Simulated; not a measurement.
# Ga6Pt10, a composed functional: a self-consistent calculation at fixed positions

Program: an electronic-structure code (development build), plane waves with its own PAW datasets. The cell is a known structure type with other elements put in, at an estimated volume. It was generated, and needn't be a real material.

## Input

Lengths are in Å, energies in eV and positions fractional. Keys for the starting density, mixing and convergence are left out.

```yaml
crystal:
  lattice:
    - [5.515366, 0.0, 0.0]
    - [0.0, 10.694925, 0.0]
    - [0.0, 0.0, 4.100908]
  atoms:
    - { symbol: Ga, position: [0.315, 0.393, 0.5] }
    - { symbol: Ga, position: [0.685, 0.607, 0.5] }
    - { symbol: Ga, position: [0.815, 0.107, 0.5] }
    - { symbol: Ga, position: [0.185, 0.893, 0.5] }
    - { symbol: Pt, position: [0.0, 0.5, 0.0] }
    - { symbol: Pt, position: [0.5, 0.0, 0.0] }
    - { symbol: Ga, position: [0.0, 0.0, 0.0] }
    - { symbol: Ga, position: [0.5, 0.5, 0.0] }
    - { symbol: Pt, position: [0.34, 0.15, 0.5] }
    - { symbol: Pt, position: [0.66, 0.85, 0.5] }
    - { symbol: Pt, position: [0.84, 0.35, 0.5] }
    - { symbol: Pt, position: [0.16, 0.65, 0.5] }
    - { symbol: Pt, position: [0.09, 0.232, 0.0] }
    - { symbol: Pt, position: [0.91, 0.768, 0.0] }
    - { symbol: Pt, position: [0.59, 0.268, 0.0] }
    - { symbol: Pt, position: [0.41, 0.732, 0.0] }
kpoints:
  mp_grid: { grid: [3, 2, 5], shift: [0.5, 0.0, 0.5] }
magnetization:
  spin_polarized: false
scf:
  occupations: { method: fermi_dirac, width: 0.0352 }
  lower_state_search: "off"
hamiltonian:
  pseudopotentials: { kind: paw }
  xc: { exchange: r2scan, correlation: pbe }
basis:
  ecutwfc: 500
```

## Result

- Free energy: -148091.3470 eV per cell, -9255.7092 eV per atom (its zero depends on the PAW datasets)
- Energy extrapolated to zero smearing: -148091.3245 eV per cell
- Valence electrons: 258
- k-points at the start of the run: 12
- Spin: not polarised

Electrons near each atom are the smooth valence density's integral over a sphere (radii in Å: Ga 1.40, Pt 1.40). The spheres may overlap, only waves up to 11 Å⁻¹ are summed, and the values aren't ionic charges.

| Atom | Electrons |
|---|---|
| Ga 1 | 12.15 |
| Ga 2 | 12.15 |
| Ga 3 | 12.15 |
| Ga 4 | 12.15 |
| Pt 5 | 17.05 |
| Pt 6 | 17.05 |
| Ga 7 | 12.38 |
| Ga 8 | 12.38 |
| Pt 9 | 17.18 |
| Pt 10 | 17.18 |
| Pt 11 | 17.18 |
| Pt 12 | 17.18 |
| Pt 13 | 17.18 |
| Pt 14 | 17.18 |
| Pt 15 | 17.18 |
| Pt 16 | 17.18 |

Long-wave Fourier components of the smooth valence density, as its integral over the cell times exp(-iG·r), in electrons:

| h k l | d, Å | Re | Im |
|---|---|---|---|
| 0 2 0 | 5.348 | -14.9 | 0.00 |
| 1 1 0 | 4.902 | -6.60 | 0.00 |
| 1 -1 0 | 4.902 | -6.60 | 0.00 |
| 0 0 1 | 4.101 | 6.42 | 0.00 |
| 1 2 0 | 3.839 | -12.1 | 0.00 |
| 1 -2 0 | 3.839 | 12.1 | 0.00 |
| 0 2 1 | 3.254 | 2.78 | 0.00 |
| 0 2 -1 | 3.254 | 2.78 | 0.00 |
| 1 1 1 | 3.145 | 3.03 | 0.00 |
| 1 1 -1 | 3.145 | 3.03 | 0.00 |
| 1 -1 1 | 3.145 | 3.03 | 0.00 |
| 1 -1 -1 | 3.145 | 3.03 | 0.00 |
| 1 2 1 | 2.803 | -3.38 | 0.00 |
| 1 2 -1 | 2.803 | -3.38 | 0.00 |

This state isn't known to be the ground state.
